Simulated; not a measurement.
# Mg5PN6, r2SCAN: a self-consistent calculation at fixed positions

Program: an electronic-structure code (development build), plane waves with its own PAW datasets. The cell is a crystal's, with a point defect. It was generated, and needn't be a real material.

## Input

Lengths are in Å, energies in eV and positions fractional. Keys for the starting density, mixing and convergence are left out.

```yaml
crystal:
  lattice:
    - [4.867157, 2.855002, -0.056917]
    - [4.882414, -2.881424, -0.144641]
    - [0.09796, -0.073837, -4.623175]
  atoms:
    - { symbol: Mg, position: [0.382837, 0.593598, 0.026167] }
    - { symbol: P, position: [0.618856, 0.376908, 0.541785] }
    - { symbol: Mg, position: [0.969606, 0.347681, 0.046687] }
    - { symbol: Mg, position: [0.002399, 0.637596, 0.551672] }
    - { symbol: Mg, position: [0.632039, 0.022456, 0.071529] }
    - { symbol: Mg, position: [0.369534, 0.950543, 0.538969] }
    - { symbol: "N", position: [0.333669, 0.658095, 0.606387] }
    - { symbol: "N", position: [0.671106, 0.326218, 0.093288] }
    - { symbol: "N", position: [0.912692, 0.393352, 0.606211] }
    - { symbol: "N", position: [0.068412, 0.610107, 0.078415] }
    - { symbol: "N", position: [0.597855, 0.062326, 0.608398] }
    - { symbol: "N", position: [0.410027, 0.918966, 0.092483] }
kpoints:
  mp_grid: { grid: [4, 4, 4], shift: [0.0, 0.0, 0.5] }
magnetization:
  spin_polarized: false
scf:
  occupations: { method: methfessel_paxton, width: 0.0251 }
  lower_state_search: "off"
hamiltonian:
  pseudopotentials: { kind: paw }
  xc: r2scan
basis:
  ecutwfc: 500
```

## Result

- Free energy: -12696.0360 eV per cell, -1058.0030 eV per atom (its zero depends on the PAW datasets)
- Energy extrapolated to zero smearing: -12696.0359 eV per cell
- Valence electrons: 85
- k-points at the start of the run: 32
- Spin: not polarised

Electrons near each atom are the smooth valence density's integral over a sphere (radii in Å: Mg 1.40, P 1.39, N 1.02). The spheres may overlap, only waves up to 11 Å⁻¹ are summed, and the values aren't ionic charges.

| Atom | Electrons |
|---|---|
| Mg 1 | 11.59 |
| P 2 | 6.09 |
| Mg 3 | 10.37 |
| Mg 4 | 10.20 |
| Mg 5 | 10.73 |
| Mg 6 | 10.50 |
| N 7 | 5.26 |
| N 8 | 5.20 |
| N 9 | 5.10 |
| N 10 | 4.89 |
| N 11 | 4.96 |
| N 12 | 4.92 |

Long-wave Fourier components of the smooth valence density, as its integral over the cell times exp(-iG·r), in electrons:

| h k l | d, Å | Re | Im |
|---|---|---|---|
| 0 1 0 | 4.951 | -6.77 | 3.77 |
| 1 0 0 | 4.932 | -7.30 | -1.29 |
| 1 1 0 | 4.872 | -4.76 | -0.56 |
| 0 0 1 | 4.619 | 6.01 | -0.80 |
| 0 1 1 | 3.461 | -7.51 | -9.25 |
| 1 1 1 | 3.424 | 6.79 | 1.27 |
| 1 0 -1 | 3.381 | -6.00 | 2.75 |
| 1 0 1 | 3.362 | -1.11 | 6.37 |
| 0 1 -1 | 3.299 | -1.70 | -6.14 |
| 1 1 -1 | 3.284 | 5.61 | 2.00 |
| 1 -1 0 | 2.867 | -36.3 | 6.35 |
| 1 2 0 | 2.831 | -21.8 | 0.13 |
| 2 1 0 | 2.821 | -18.4 | -6.15 |
| 0 2 0 | 2.476 | 12.9 | -3.37 |

This state isn't known to be the ground state.
